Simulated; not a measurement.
# Li2GeTeO6, a composed functional: a self-consistent calculation at fixed positions

Program: an electronic-structure code (development build), plane waves with its own PAW datasets. The cell matches entry 7710433 of the Crystallography Open Database, at 1.044 times its volume per atom.

## Input

Lengths are in Å, energies in eV and positions fractional. Keys for the starting density, mixing and convergence are left out.

```yaml
crystal:
  lattice:
    - [2.534379, 4.389669, 0.0]
    - [-2.534379, 4.389669, 0.0]
    - [0.0, -2.926446, 4.847917]
  atoms:
    - { symbol: Li, position: [0.30167, 0.30167, 0.90501] }
    - { symbol: Li, position: [0.03233, 0.03233, 0.09699] }
    - { symbol: Ge, position: [0.50701, 0.50701, 0.52103] }
    - { symbol: Te, position: [0.82695, 0.82695, 0.48085] }
    - { symbol: O, position: [0.873, 0.617, 0.725] }
    - { symbol: O, position: [0.235, 0.873, 0.725] }
    - { symbol: O, position: [0.617, 0.235, 0.725] }
    - { symbol: O, position: [0.103, 0.455, 0.275] }
    - { symbol: O, position: [0.717, 0.103, 0.275] }
    - { symbol: O, position: [0.455, 0.717, 0.275] }
kpoints:
  mp_grid: { grid: [3, 3, 2], shift: [0, 0, 0] }
magnetization:
  spin_polarized: false
scf:
  occupations: { method: fermi_dirac }
hamiltonian:
  pseudopotentials: { kind: paw }
  xc: { preset: r2scan0, exx: 0.087 }
basis:
  ecutwfc: 500
```

## Result

The hybrid ran on the mesh above. Its free energy and density were then corrected to a 4×4×4 mesh, by adding the change that an r2SCAN run showed between the two meshes.

- Free energy: -15119.8444 eV per cell, -1511.9844 eV per atom (its zero depends on the PAW datasets)
- Valence electrons: 72
- k-points at the start of the run: 10
- Spin: not polarised

Electrons near each atom are the smooth valence density's integral over a sphere (radii in Å: Li 1.40, Ge 1.40, Te 1.40, O 0.95). The spheres may overlap, only waves up to 11 Å⁻¹ are summed, and the values aren't ionic charges.

| Atom | Electrons |
|---|---|
| Li 1 | 2.92 |
| Li 2 | 2.99 |
| Ge 3 | 14.12 |
| Te 4 | 15.14 |
| O 5 | 5.79 |
| O 6 | 5.79 |
| O 7 | 5.79 |
| O 8 | 5.79 |
| O 9 | 5.79 |
| O 10 | 5.79 |

Long-wave Fourier components of the smooth valence density, as its integral over the cell times exp(-iG·r), in electrons:

| h k l | d, Å | Re | Im |
|---|---|---|---|
| 0 0 1 | 4.848 | -24.9 | 0.05 |
| 1 1 -1 | 4.202 | -5.89 | -10.6 |
| 0 1 0 | 4.202 | -5.89 | 10.6 |
| 1 0 0 | 4.202 | -5.89 | 10.6 |
| 0 1 -1 | 3.758 | 6.36 | -10.7 |
| 1 0 -1 | 3.758 | 6.36 | -10.7 |
| 1 1 0 | 3.758 | 6.36 | 10.7 |
| 1 1 -2 | 2.800 | 6.59 | 11.2 |
| 0 1 1 | 2.800 | 6.59 | -11.2 |
| 1 0 1 | 2.800 | 6.59 | -11.2 |
| 1 2 -1 | 2.534 | 8.45 | 0.09 |
| 2 1 -1 | 2.534 | 8.44 | -0.09 |
| 1 -1 0 | 2.534 | 8.44 | 0.09 |
| 0 1 -2 | 2.425 | -3.21 | 3.90 |

This state isn't known to be the ground state.
